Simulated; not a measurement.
# Ca4Zn2Hg4, a composed functional: a self-consistent calculation at fixed positions

Program: an electronic-structure code (development build), plane waves with its own PAW datasets. The cell is a known structure type with other elements put in, at an estimated volume. It was generated, and needn't be a real material.

## Input

Lengths are in Å, energies in eV and positions fractional. Keys for the starting density, mixing and convergence are left out.

```yaml
crystal:
  lattice:
    - [4.2103, 0.0, 0.0]
    - [2.10515, -8.024633, 0.0]
    - [0.0, 0.0, -7.35777]
  atoms:
    - { symbol: Ca, position: [0.70535, 0.5893, 0.53265] }
    - { symbol: Ca, position: [0.29465, 0.4107, 0.03265] }
    - { symbol: Ca, position: [0.53542, 0.92916, 0.20223] }
    - { symbol: Ca, position: [0.46458, 0.07084, 0.70223] }
    - { symbol: Zn, position: [0.90593, 0.18814, 0.35003] }
    - { symbol: Zn, position: [0.09407, 0.81186, 0.85003] }
    - { symbol: Hg, position: [0.93936, 0.12128, 0.9999] }
    - { symbol: Hg, position: [0.06064, 0.87872, 0.4999] }
    - { symbol: Hg, position: [0.66727, 0.66546, 0.9285] }
    - { symbol: Hg, position: [0.33273, 0.33454, 0.4285] }
kpoints:
  mp_grid: { grid: [3, 1, 2], shift: [0, 0, 0] }
magnetization:
  spin_polarized: false
scf:
  occupations: { method: fermi_dirac }
hamiltonian:
  pseudopotentials: { kind: paw }
  xc: { preset: r2scan0, exx: 0.397 }
basis:
  ecutwfc: 500
```

## Result

The hybrid ran on the mesh above. Its free energy and density were then corrected to a 5×3×3 mesh, by adding the change that an r2SCAN run showed between the two meshes.

- Free energy: -69228.9165 eV per cell, -6922.8916 eV per atom (its zero depends on the PAW datasets)
- Valence electrons: 144
- k-points at the start of the run: 4
- Spin: not polarised

Electrons near each atom are the smooth valence density's integral over a sphere (radii in Å: Ca 1.40, Zn 1.40, Hg 1.40). The spheres may overlap, only waves up to 11 Å⁻¹ are summed, and the values aren't ionic charges.

| Atom | Electrons |
|---|---|
| Ca 1 | 8.36 |
| Ca 2 | 8.36 |
| Ca 3 | 8.44 |
| Ca 4 | 8.44 |
| Zn 5 | 11.48 |
| Zn 6 | 11.48 |
| Hg 7 | 18.79 |
| Hg 8 | 18.79 |
| Hg 9 | 18.85 |
| Hg 10 | 18.85 |

Long-wave Fourier components of the smooth valence density, as its integral over the cell times exp(-iG·r), in electrons:

| h k l | d, Å | Re | Im |
|---|---|---|---|
| 0 1 0 | 8.025 | 17.7 | 0.00 |
| 0 1 1 | 5.423 | -23.9 | 8.21 |
| 0 1 -1 | 5.423 | 23.9 | 8.21 |
| 1 0 0 | 4.072 | 12.1 | 0.00 |
| 1 1 0 | 4.072 | 12.1 | 0.00 |
| 0 2 0 | 4.012 | -12.7 | 0.00 |
| 0 0 2 | 3.679 | 42.6 | 28.2 |
| 1 0 1 | 3.563 | -2.28 | 15.7 |
| 1 0 -1 | 3.563 | 2.28 | 15.7 |
| 1 1 1 | 3.563 | 2.28 | -15.6 |
| 1 1 -1 | 3.563 | -2.28 | -15.6 |
| 0 2 1 | 3.523 | 11.8 | -29.0 |
| 0 2 -1 | 3.523 | -11.8 | -29.0 |
| 0 1 2 | 3.344 | -9.30 | -6.37 |

This state isn't known to be the ground state.
